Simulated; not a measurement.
# Pd3Cm, PBE0: a self-consistent calculation at fixed positions

Program: an electronic-structure code (development build), plane waves with its own PAW datasets. The cell is strained, with displaced atoms. It was generated, and needn't be a real material.

## Input

Lengths are in Å, energies in eV and positions fractional. Keys for the starting density, mixing and convergence are left out.

```yaml
crystal:
  lattice:
    - [4.280117, -0.034097, -0.019265]
    - [-0.034097, 4.225289, -0.013706]
    - [-0.019265, -0.013706, 4.239609]
  atoms:
    - { symbol: Pd, position: [0.003347, 0.512024, 0.524754], spin: 1.0 }
    - { symbol: Pd, position: [0.524677, 0.970163, 0.505489], spin: -1.0 }
    - { symbol: Pd, position: [0.491763, 0.476031, 0.984315], spin: 1.0 }
    - { symbol: Cm, position: [0.002483, 0.98205, 0.995187], spin: -7.0 }
kpoints:
  mp_grid: { grid: [4, 4, 4], shift: [0, 0, 0] }
magnetization:
  spin_polarized: true
scf:
  occupations: { method: fermi_dirac, width: 0.0307 }
hamiltonian:
  pseudopotentials: { kind: paw }
  xc: pbe0
basis:
  ecutwfc: 420
```

## Result

- Free energy: -37115.9263 eV per cell, -9278.9816 eV per atom (its zero depends on the PAW datasets)
- Energy extrapolated to zero smearing: -37115.9263 eV per cell
- Valence electrons: 72
- k-points at the start of the run: 36
- Spin: collinear
- Total spin moment of the cell: about -7.1 μB

Electrons near each atom are the smooth valence density's integral over a sphere (radii in Å: Pd 1.40, Cm 1.40). The spheres may overlap, only waves up to 11 Å⁻¹ are summed, and the values aren't ionic charges. The spin moments are the program's own, from other spheres that don't overlap.

| Atom | Electrons | Spin moment, μB |
|---|---|---|
| Pd 1 | 17.31 | 0.01 |
| Pd 2 | 17.29 | 0.01 |
| Pd 3 | 17.28 | 0.01 |
| Cm 4 | 15.37 | -6.78 |

Long-wave Fourier components of the smooth valence density, as its integral over the cell times exp(-iG·r), in electrons:

| h k l | d, Å | Re | Im |
|---|---|---|---|
| 1 0 0 | 4.280 | -1.62 | 0.99 |
| 0 0 1 | 4.239 | -1.71 | 4.54 |
| 0 1 0 | 4.225 | -1.95 | 3.03 |
| 1 -1 0 | 3.031 | -1.58 | 0.91 |
| 1 0 -1 | 3.026 | -2.13 | -2.92 |
| 0 1 -1 | 3.002 | -1.92 | -1.47 |
| 1 0 1 | 2.998 | -2.05 | -1.75 |
| 0 1 1 | 2.983 | -2.08 | -5.97 |
| 1 1 0 | 2.983 | -2.38 | 4.05 |
| 1 -1 -1 | 2.468 | 35.8 | -4.00 |
| 1 -1 1 | 2.464 | 35.9 | -5.31 |
| 1 1 -1 | 2.452 | 36.4 | 2.72 |
| 1 1 1 | 2.427 | 35.3 | 1.34 |
| 2 0 0 | 2.140 | 30.3 | -2.19 |

This state isn't known to be the ground state. An open f shell has many self-consistent states, and a run often ends in a higher one.
